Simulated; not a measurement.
# Pu2O4, r2SCAN +U: a self-consistent calculation at fixed positions

Program: an electronic-structure code (development build), plane waves with its own PAW datasets. The cell is a known structure type with other elements put in, at an estimated volume. It was generated, and needn't be a real material.

## Input

Lengths are in Å, energies in eV and positions fractional. Keys for the starting density, mixing and convergence are left out.

```yaml
crystal:
  lattice:
    - [2.74040067, 2.74040067, 0.0]
    - [-2.74040067, 2.74040067, 0.0]
    - [0.0, 0.0, 5.48080134]
  symmetry: { detect: false, time_reversal: true }
  atoms:
    - { symbol: Pu, position: [0.0, 0.0, 0.0], spin: 4.0 }
    - { symbol: Pu, position: [0.5, 0.5, 0.5], spin: -4.0 }
    - { symbol: O, position: [0.5, 0.0, 0.25] }
    - { symbol: O, position: [0.0, 0.5, 0.75] }
    - { symbol: O, position: [0.5, 0.0, 0.75] }
    - { symbol: O, position: [0.0, 0.5, 0.25] }
kpoints:
  mp_grid: { grid: [5, 5, 4], shift: [0.0, 0.0, 0.5] }
magnetization:
  spin_polarized: true
scf:
  occupations: { method: gaussian, width: 0.0541 }
  lower_state_search: "off"
hamiltonian:
  pseudopotentials: { kind: paw }
  xc: r2scan
  hubbard:
    projectors: all-electron-ortho-atomic
    sites: [{ l: f, u_eff: 7.02, site: 0 }, { l: f, u_eff: 7.02, site: 1 }]
basis:
  ecutwfc: 500
```

## Result

- Free energy: -32438.3149 eV per cell, -5406.3858 eV per atom (its zero depends on the PAW datasets)
- Energy extrapolated to zero smearing: -32438.3149 eV per cell
- Valence electrons: 56
- k-points at the start of the run: 50
- Spin: collinear
- Total spin moment of the cell: about 0.0 μB

Electrons near each atom are the smooth valence density's integral over a sphere (radii in Å: Pu 1.40, O 0.95). The spheres may overlap, only waves up to 11 Å⁻¹ are summed, and the values aren't ionic charges. The spin moments are the program's own, from other spheres that don't overlap.

| Atom | Electrons | Spin moment, μB |
|---|---|---|
| Pu 1 | 12.96 | 3.69 |
| Pu 2 | 12.96 | -3.69 |
| O 3 | 5.77 | 0.00 |
| O 4 | 5.77 | 0.00 |
| O 5 | 5.77 | 0.00 |
| O 6 | 5.77 | 0.00 |

Long-wave Fourier components of the smooth valence density, as the integral over the cell of the density times exp(-iG·r), in electrons:

| h k l | d, Å | Re | Im |
|---|---|---|---|
| 0 1 1 | 3.164 | 15.6 | 0.00 |
| 0 1 -1 | 3.164 | 15.5 | 0.00 |
| 1 0 1 | 3.164 | 15.5 | 0.00 |
| 1 0 -1 | 3.164 | 15.6 | 0.00 |
| 0 0 2 | 2.740 | -4.51 | 0.00 |
| 1 1 0 | 2.740 | -4.51 | 0.00 |
| 1 -1 0 | 2.740 | -4.51 | 0.00 |
| 0 2 0 | 1.938 | 17.9 | 0.00 |
| 1 1 2 | 1.938 | 17.9 | 0.00 |
| 1 1 -2 | 1.938 | 17.9 | 0.00 |
| 1 -1 2 | 1.938 | 17.9 | 0.00 |
| 1 -1 -2 | 1.938 | 17.9 | 0.00 |
| 2 0 0 | 1.938 | 17.9 | 0.00 |
| 0 2 1 | 1.827 | -0.03 | 0.00 |

This state isn't known to be the ground state. An open f shell has many self-consistent states, and a run often ends in a higher one.
